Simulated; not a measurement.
# RhO3Ca2, r2SCAN0: a self-consistent calculation at fixed positions

Program: an electronic-structure code (development build), plane waves with its own PAW datasets. The cell is a known structure type with other elements put in, at an estimated volume. It was generated, and needn't be a real material.

## Input

Lengths are in Å, energies in eV and positions fractional. Keys for the starting density, mixing and convergence are left out.

```yaml
crystal:
  lattice:
    - [2.41273, 2.275121, 0.0]
    - [2.41273, -2.275121, 0.0]
    - [1.53269, 0.0, -10.71561]
  atoms:
    - { symbol: Rh, position: [0.702, 0.702, 0.495] }
    - { symbol: O, position: [0.183, 0.183, 0.503] }
    - { symbol: O, position: [0.837, 0.837, 0.323] }
    - { symbol: Ca, position: [0.312, 0.312, 0.273] }
    - { symbol: Ca, position: [0.182, 0.182, 0.719] }
    - { symbol: O, position: [0.718, 0.718, 0.662] }
kpoints:
  mp_grid: { grid: [4, 4, 1], shift: [0, 0, 0] }
magnetization:
  spin_polarized: false
scf:
  occupations: { method: methfessel_paxton, width: 0.2553 }
hamiltonian:
  pseudopotentials: { kind: paw }
  xc: r2scan0
basis:
  ecutwfc: 500
```

## Result

The hybrid ran on the mesh above. Its free energy and density were then corrected to a 6×6×2 mesh, by adding the change that an r2SCAN run showed between the two meshes.

- Free energy: -11763.2832 eV per cell, -1960.5472 eV per atom (its zero depends on the PAW datasets)
- Valence electrons: 55
- k-points at the start of the run: 7
- Spin: not polarised

Electrons near each atom are the smooth valence density's integral over a sphere (radii in Å: Rh 1.40, O 0.95, Ca 1.40). The spheres may overlap, only waves up to 11 Å⁻¹ are summed, and the values aren't ionic charges.

| Atom | Electrons |
|---|---|
| Rh 1 | 16.63 |
| O 2 | 5.60 |
| O 3 | 5.81 |
| Ca 4 | 8.53 |
| Ca 5 | 8.53 |
| O 6 | 5.84 |

Long-wave Fourier components of the smooth valence density, as its integral over the cell times exp(-iG·r), in electrons:

| h k l | d, Å | Re | Im |
|---|---|---|---|
| 0 0 1 | 10.716 | -31.2 | -0.76 |
| 0 0 2 | 5.358 | -0.91 | -0.62 |
| 0 0 3 | 3.572 | -0.29 | 1.07 |
| 0 1 0 | 3.295 | 0.30 | 4.41 |
| 1 0 0 | 3.295 | 0.30 | 4.41 |
| 0 1 1 | 3.239 | 0.65 | -7.10 |
| 1 0 1 | 3.239 | 0.65 | -7.10 |
| 0 1 -1 | 3.066 | 0.65 | -10.0 |
| 1 0 -1 | 3.066 | 0.65 | -10.0 |
| 0 1 2 | 2.937 | -2.76 | 11.9 |
| 1 0 2 | 2.937 | -2.76 | 11.9 |
| 0 1 -2 | 2.692 | -1.96 | 9.26 |
| 1 0 -2 | 2.692 | -1.96 | 9.26 |
| 0 0 4 | 2.679 | 18.2 | 1.07 |

This state isn't known to be the ground state.
